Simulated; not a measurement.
# Ge4Ca2P4, PBE: a self-consistent calculation at fixed positions

Program: an electronic-structure code (development build), plane waves with its own PAW datasets. The cell is a known structure type with other elements put in, at an estimated volume. It was generated, and needn't be a real material.

## Input

Lengths are in Å, energies in eV and positions fractional. Keys for the starting density, mixing and convergence are left out.

```yaml
crystal:
  lattice:
    - [4.261489, 0.0, 0.0]
    - [0.0, 4.261489, 0.0]
    - [0.0, 0.0, 10.515913]
  atoms:
    - { symbol: Ge, position: [0.25, 0.25, 0.368] }
    - { symbol: Ge, position: [0.75, 0.75, 0.632] }
    - { symbol: Ca, position: [0.25, 0.25, 0.749] }
    - { symbol: Ca, position: [0.75, 0.75, 0.251] }
    - { symbol: P, position: [0.25, 0.25, 0.108] }
    - { symbol: P, position: [0.75, 0.75, 0.892] }
    - { symbol: Ge, position: [0.75, 0.25, 0.0] }
    - { symbol: Ge, position: [0.25, 0.75, 0.0] }
    - { symbol: P, position: [0.75, 0.25, 0.5] }
    - { symbol: P, position: [0.25, 0.75, 0.5] }
kpoints:
  mp_grid: { grid: [4, 4, 2], shift: [0.0, 0.0, 0.5] }
magnetization:
  spin_polarized: false
scf:
  occupations: { method: cold, width: 0.0753 }
  lower_state_search: "off"
hamiltonian:
  pseudopotentials: { kind: paw }
  xc: pbe
basis:
  ecutwfc: 420
```

## Result

- Free energy: -23835.4204 eV per cell, -2383.5420 eV per atom (its zero depends on the PAW datasets)
- Energy extrapolated to zero smearing: -23835.4193 eV per cell
- Valence electrons: 96
- k-points at the start of the run: 6
- Spin: not polarised

Electrons near each atom are the smooth valence density's integral over a sphere (radii in Å: Ge 1.40, Ca 1.40, P 1.39). The spheres may overlap, only waves up to 11 Å⁻¹ are summed, and the values aren't ionic charges.

| Atom | Electrons |
|---|---|
| Ge 1 | 13.01 |
| Ge 2 | 13.01 |
| Ca 3 | 8.38 |
| Ca 4 | 8.38 |
| P 5 | 4.75 |
| P 6 | 4.75 |
| Ge 7 | 13.22 |
| Ge 8 | 13.22 |
| P 9 | 4.51 |
| P 10 | 4.51 |

Long-wave Fourier components of the smooth valence density, as its integral over the cell times exp(-iG·r), in electrons:

| h k l | d, Å | Re | Im |
|---|---|---|---|
| 0 0 1 | 10.516 | 6.56 | 0.00 |
| 0 0 2 | 5.258 | 15.2 | 0.00 |
| 0 1 1 | 3.950 | -6.29 | 0.00 |
| 0 1 -1 | 3.950 | 6.29 | 0.00 |
| 1 0 1 | 3.950 | -6.29 | 0.00 |
| 1 0 -1 | 3.950 | 6.29 | 0.00 |
| 0 0 3 | 3.505 | 31.1 | 0.00 |
| 0 1 2 | 3.311 | 15.9 | 0.00 |
| 0 1 -2 | 3.311 | -15.9 | 0.00 |
| 1 0 2 | 3.311 | 15.9 | 0.00 |
| 1 0 -2 | 3.311 | -15.9 | 0.00 |
| 1 1 0 | 3.013 | -11.2 | 0.00 |
| 1 -1 0 | 3.013 | 11.2 | 0.00 |
| 1 1 1 | 2.897 | 26.0 | 0.00 |

This state isn't known to be the ground state.
